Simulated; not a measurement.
# Lu8N8, a composed functional: a self-consistent calculation at fixed positions

Program: an electronic-structure code (development build), plane waves with its own PAW datasets. The cell is strained, with displaced atoms. It was generated, and needn't be a real material.

## Input

Lengths are in Å, energies in eV and positions fractional. Keys for the starting density, mixing and convergence are left out.

```yaml
crystal:
  lattice:
    - [-4.5695, -0.080374, 0.041804]
    - [-2.386026, -4.735276, 2.353488]
    - [-2.267082, 4.593133, 6.895122]
  atoms:
    - { symbol: Lu, position: [0.002937, 0.00499, 0.005329] }
    - { symbol: Lu, position: [0.486841, 0.512419, 0.499605] }
    - { symbol: Lu, position: [0.732826, 0.762847, 0.752747] }
    - { symbol: Lu, position: [0.627052, 0.622545, 0.126523] }
    - { symbol: Lu, position: [0.247337, 0.246203, 0.252239] }
    - { symbol: Lu, position: [0.882966, 0.871624, 0.373983] }
    - { symbol: Lu, position: [0.093017, 0.132113, 0.629844] }
    - { symbol: Lu, position: [0.36065, 0.39049, 0.880114] }
    - { symbol: "N", position: [0.385128, 0.870201, 0.36922] }
    - { symbol: "N", position: [0.255398, 0.74819, 0.738178] }
    - { symbol: "N", position: [0.881708, 0.362892, 0.884573] }
    - { symbol: "N", position: [0.492794, 0.007556, 0.00716] }
    - { symbol: "N", position: [0.119458, 0.625061, 0.135383] }
    - { symbol: "N", position: [0.753247, 0.256123, 0.248802] }
    - { symbol: "N", position: [0.986987, 0.503245, 0.507317] }
    - { symbol: "N", position: [0.609312, 0.126392, 0.627375] }
kpoints:
  mp_grid: { grid: [5, 4, 3], shift: [0.0, 0.5, 0.0] }
magnetization:
  spin_polarized: false
scf:
  occupations: { method: fermi_dirac }
  lower_state_search: "off"
hamiltonian:
  pseudopotentials: { kind: paw }
  xc: { exchange: { slater: 0.54, rpbe: 0.46 }, correlation: pbe }
basis:
  ecutwfc: 420
```

## Result

- Free energy: -119547.8539 eV per cell, -7471.7409 eV per atom (its zero depends on the PAW datasets)
- Energy extrapolated to zero smearing: -119547.8327 eV per cell
- Valence electrons: 240
- k-points at the start of the run: 30
- Spin: not polarised

Electrons near each atom are the smooth valence density's integral over a sphere (radii in Å: Lu 1.40, N 1.02). The spheres may overlap, only waves up to 11 Å⁻¹ are summed, and the values aren't ionic charges.

| Atom | Electrons |
|---|---|
| Lu 1 | 23.37 |
| Lu 2 | 23.39 |
| Lu 3 | 23.33 |
| Lu 4 | 23.42 |
| Lu 5 | 23.38 |
| Lu 6 | 23.36 |
| Lu 7 | 23.34 |
| Lu 8 | 23.32 |
| N 9 | 4.94 |
| N 10 | 4.94 |
| N 11 | 4.94 |
| N 12 | 4.93 |
| N 13 | 4.95 |
| N 14 | 4.94 |
| N 15 | 4.92 |
| N 16 | 4.91 |

Long-wave Fourier components of the smooth valence density, as its integral over the cell times exp(-iG·r), in electrons:

| h k l | d, Å | Re | Im |
|---|---|---|---|
| 0 0 1 | 8.218 | 0.86 | -1.67 |
| 0 1 0 | 5.194 | -0.46 | 1.62 |
| 0 1 -1 | 4.677 | -0.03 | -2.63 |
| 1 1 0 | 4.161 | 3.39 | -2.67 |
| 0 1 1 | 4.151 | 0.08 | -1.83 |
| 0 0 2 | 4.109 | -1.06 | -1.48 |
| 1 1 1 | 4.056 | -2.35 | 0.04 |
| 1 0 1 | 4.049 | -1.90 | -1.48 |
| 1 0 0 | 3.949 | 2.64 | -0.75 |
| 0 1 -2 | 3.451 | -1.59 | 1.43 |
| 1 1 -1 | 3.443 | -2.31 | -2.23 |
| 1 0 2 | 3.381 | 4.35 | -3.43 |
| 1 1 2 | 3.271 | 0.02 | -1.84 |
| 1 0 -1 | 3.213 | 0.45 | -0.55 |

This state isn't known to be the ground state.
